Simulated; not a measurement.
# Ta4P3, r2SCAN: a self-consistent calculation at fixed positions

Program: an electronic-structure code (development build), plane waves with its own PAW datasets. The cell is a crystal's, with a point defect. It was generated, and needn't be a real material.

## Input

Lengths are in Å, energies in eV and positions fractional. Keys for the starting density, mixing and convergence are left out.

```yaml
crystal:
  lattice:
    - [-0.134294, 6.530289, 0.077492]
    - [3.302844, -0.067147, -0.007456]
    - [1.630599, 1.532735, -5.901473]
  atoms:
    - { symbol: Ta, position: [0.000122, 0.002171, 0.999459] }
    - { symbol: Ta, position: [0.502965, 0.912454, 0.057081] }
    - { symbol: Ta, position: [0.404159, 0.278672, 0.515945] }
    - { symbol: Ta, position: [0.847988, 0.242534, 0.508459] }
    - { symbol: P, position: [0.229387, 0.426799, 0.028968] }
    - { symbol: P, position: [0.715733, 0.489656, 0.957592] }
    - { symbol: P, position: [0.157592, 0.747655, 0.522864] }
kpoints:
  mp_grid: { grid: [3, 6, 3], shift: [0.5, 0.5, 0.0] }
magnetization:
  spin_polarized: false
scf:
  occupations: { method: fermi_dirac }
  lower_state_search: "off"
hamiltonian:
  pseudopotentials: { kind: paw }
  xc: r2scan
basis:
  ecutwfc: 500
```

## Result

- Free energy: -42051.3368 eV per cell, -6007.3338 eV per atom (its zero depends on the PAW datasets)
- Energy extrapolated to zero smearing: -42051.2549 eV per cell
- Valence electrons: 67
- k-points at the start of the run: 27
- Spin: not polarised

Electrons near each atom are the smooth valence density's integral over a sphere (radii in Å: Ta 1.40, P 1.39). The spheres may overlap, only waves up to 11 Å⁻¹ are summed, and the values aren't ionic charges.

| Atom | Electrons |
|---|---|
| Ta 1 | 11.55 |
| Ta 2 | 11.82 |
| Ta 3 | 11.30 |
| Ta 4 | 10.89 |
| P 5 | 5.40 |
| P 6 | 5.54 |
| P 7 | 5.05 |

Long-wave Fourier components of the smooth valence density, as its integral over the cell times exp(-iG·r), in electrons:

| h k l | d, Å | Re | Im |
|---|---|---|---|
| 1 0 0 | 6.327 | -0.93 | -0.46 |
| 0 0 1 | 5.916 | 3.11 | -1.24 |
| 1 0 1 | 4.972 | 0.03 | 3.46 |
| 1 0 -1 | 3.873 | 1.60 | -2.28 |
| 0 1 1 | 3.182 | 11.8 | 11.7 |
| 0 1 0 | 3.176 | 8.22 | -9.27 |
| 2 0 0 | 3.164 | 9.57 | 9.27 |
| 2 0 1 | 3.127 | 9.83 | -15.1 |
| 1 0 2 | 2.974 | -1.10 | 4.49 |
| 1 -1 0 | 2.966 | -0.02 | 2.06 |
| 0 0 2 | 2.958 | 29.0 | -6.44 |
| 1 1 1 | 2.874 | -4.20 | -4.14 |
| 1 -1 -1 | 2.813 | 1.60 | 2.85 |
| 1 1 0 | 2.726 | 3.97 | -0.36 |

This state isn't known to be the ground state.
